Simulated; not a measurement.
# Zr6Tl6, PBE: a self-consistent calculation at fixed positions

Program: an electronic-structure code (development build), plane waves with its own PAW datasets. The cell is a known structure type with other elements put in, at an estimated volume. It was generated, and needn't be a real material.

## Input

Lengths are in Å, energies in eV and positions fractional. Keys for the starting density, mixing and convergence are left out.

```yaml
crystal:
  lattice:
    - [3.748729, 0.0, 0.0]
    - [1.874365, -5.23248, 0.0]
    - [0.0, 0.0, -13.919271]
  atoms:
    - { symbol: Zr, position: [0.07187, 0.85626, 0.8904] }
    - { symbol: Zr, position: [0.92813, 0.14374, 0.3904] }
    - { symbol: Zr, position: [0.92813, 0.14374, 0.1096] }
    - { symbol: Zr, position: [0.07187, 0.85626, 0.6096] }
    - { symbol: Zr, position: [0.3912, 0.2176, 0.75] }
    - { symbol: Zr, position: [0.6088, 0.7824, 0.25] }
    - { symbol: Tl, position: [0.67745, 0.6451, 0.75] }
    - { symbol: Tl, position: [0.32255, 0.3549, 0.25] }
    - { symbol: Tl, position: [0.64055, 0.7189, 0.45059] }
    - { symbol: Tl, position: [0.35945, 0.2811, 0.95059] }
    - { symbol: Tl, position: [0.35945, 0.2811, 0.54941] }
    - { symbol: Tl, position: [0.64055, 0.7189, 0.04941] }
kpoints:
  mp_grid: { grid: [5, 4, 2], shift: [0.5, 0.5, 0.5] }
magnetization:
  spin_polarized: false
scf:
  occupations: { method: cold, width: 0.0127 }
  lower_state_search: "off"
hamiltonian:
  pseudopotentials: { kind: paw }
  xc: pbe
basis:
  ecutwfc: 420
```

## Result

- Free energy: -93763.9094 eV per cell, -7813.6591 eV per atom (its zero depends on the PAW datasets)
- Energy extrapolated to zero smearing: -93763.9089 eV per cell
- Valence electrons: 150
- k-points at the start of the run: 10
- Spin: not polarised

Electrons near each atom are the smooth valence density's integral over a sphere (radii in Å: Zr 1.40, Tl 1.40). The spheres may overlap, only waves up to 11 Å⁻¹ are summed, and the values aren't ionic charges.

| Atom | Electrons |
|---|---|
| Zr 1 | 10.03 |
| Zr 2 | 10.03 |
| Zr 3 | 10.03 |
| Zr 4 | 10.03 |
| Zr 5 | 10.05 |
| Zr 6 | 10.05 |
| Tl 7 | 11.62 |
| Tl 8 | 11.62 |
| Tl 9 | 11.54 |
| Tl 10 | 11.54 |
| Tl 11 | 11.54 |
| Tl 12 | 11.54 |

Long-wave Fourier components of the smooth valence density, as its integral over the cell times exp(-iG·r), in electrons:

| h k l | d, Å | Re | Im |
|---|---|---|---|
| 0 0 2 | 6.960 | 1.47 | 0.00 |
| 0 1 0 | 5.232 | 5.92 | 0.00 |
| 0 1 1 | 4.898 | -4.16 | 0.00 |
| 0 1 -1 | 4.898 | 4.16 | 0.00 |
| 0 1 2 | 4.182 | 6.00 | 0.00 |
| 0 1 -2 | 4.182 | 6.00 | 0.00 |
| 1 0 0 | 3.529 | -13.3 | 0.00 |
| 1 1 0 | 3.529 | -13.3 | 0.00 |
| 0 0 4 | 3.480 | 14.6 | 0.00 |
| 0 1 3 | 3.471 | 5.30 | 0.00 |
| 0 1 -3 | 3.471 | -5.30 | 0.00 |
| 1 0 1 | 3.421 | 9.35 | 0.00 |
| 1 0 -1 | 3.421 | -9.35 | 0.00 |
| 1 1 1 | 3.421 | -9.35 | 0.00 |

This state isn't known to be the ground state.
